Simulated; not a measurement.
# NiMn3N, PBE with spin-orbit coupling: a self-consistent calculation at fixed positions

Program: an electronic-structure code (development build), plane waves with its own PAW datasets. The cell is strained, with displaced atoms. It was generated, and needn't be a real material.

## Input

Lengths are in Å, energies in eV and positions fractional. Keys for the starting density, mixing and convergence are left out.

```yaml
crystal:
  lattice:
    - [3.887837, -0.093801, 0.009324]
    - [-0.093801, 3.963428, -0.105404]
    - [0.009324, -0.105404, 3.927213]
  atoms:
    - { symbol: Ni, position: [0.953938, 0.009113, 0.006957], spin: 2, spin_axis: [0.00237, -0.02683, 0.99964] }
    - { symbol: Mn, position: [0.037152, 0.53961, 0.465057], spin: -4.5, spin_axis: [0.00237, -0.02683, 0.99964] }
    - { symbol: Mn, position: [0.528901, 0.010886, 0.490649], spin: 4.5, spin_axis: [0.00237, -0.02683, 0.99964] }
    - { symbol: Mn, position: [0.506044, 0.560364, 0.02022], spin: -4.5, spin_axis: [0.00237, -0.02683, 0.99964] }
    - { symbol: "N", position: [0.480529, 0.53679, 0.463858] }
kpoints:
  mp_grid: { grid: [5, 5, 5], shift: [0.5, 0.5, 0.5] }
magnetization:
  noncollinear: true
  spin_orbit: true
scf:
  occupations: { method: gaussian, width: 0.0134 }
hamiltonian:
  pseudopotentials: { kind: paw_fr }
  xc: pbe
basis:
  ecutwfc: 420
```

## Result

- Free energy: -17920.8126 eV per cell, -3584.1625 eV per atom (its zero depends on the PAW datasets)
- Energy extrapolated to zero smearing: -17920.8124 eV per cell
- Valence electrons: 68
- k-points at the start of the run: 125
- Spin: spinor wavefunctions
- Total spin moment of the cell: about (0.3, 0.6, 0.3) μB

Electrons near each atom are the smooth valence density's integral over a sphere (radii in Å: Ni 1.38, Mn 1.40, N 1.02). The spheres may overlap, only waves up to 11 Å⁻¹ are summed, and the values aren't ionic charges. The spin moments are the program's own, under a smooth weight round each atom that overlaps its neighbours', so an atom can show some of a neighbour's spin and they needn't add up to the total.

| Atom | Electrons | Spin moment (x, y, z), μB |
|---|---|---|
| Ni 1 | 17.55 | 0.07, 0.08, 0.09 |
| Mn 2 | 15.11 | -1.40, -1.14, -1.85 |
| Mn 3 | 14.84 | 0.30, 2.67, 0.12 |
| Mn 4 | 15.07 | 1.28, -1.04, 1.94 |
| N 5 | 5.35 | 0.00, -0.04, 0.00 |

Long-wave Fourier components of the smooth valence density, as the integral over the cell of the density times exp(-iG·r), in electrons:

| h k l | d, Å | Re | Im |
|---|---|---|---|
| 0 1 0 | 3.956 | 0.61 | 6.62 |
| 0 0 1 | 3.923 | -0.34 | -6.40 |
| 1 0 0 | 3.885 | -1.35 | 3.69 |
| 0 1 -1 | 2.863 | 5.39 | -2.40 |
| 1 -1 0 | 2.840 | 4.90 | 10.0 |
| 1 0 1 | 2.764 | 5.79 | 4.89 |
| 1 0 -1 | 2.756 | 6.34 | 5.04 |
| 0 1 1 | 2.714 | 7.44 | 3.24 |
| 1 1 0 | 2.708 | 6.47 | 5.65 |
| 1 -1 1 | 2.346 | 34.6 | 5.39 |
| 1 1 -1 | 2.265 | 31.1 | -6.40 |
| 1 -1 -1 | 2.258 | 32.0 | 4.68 |
| 1 1 1 | 2.193 | 31.5 | -6.11 |
| 0 2 0 | 1.978 | 31.4 | -11.7 |

This state isn't known to be the ground state.
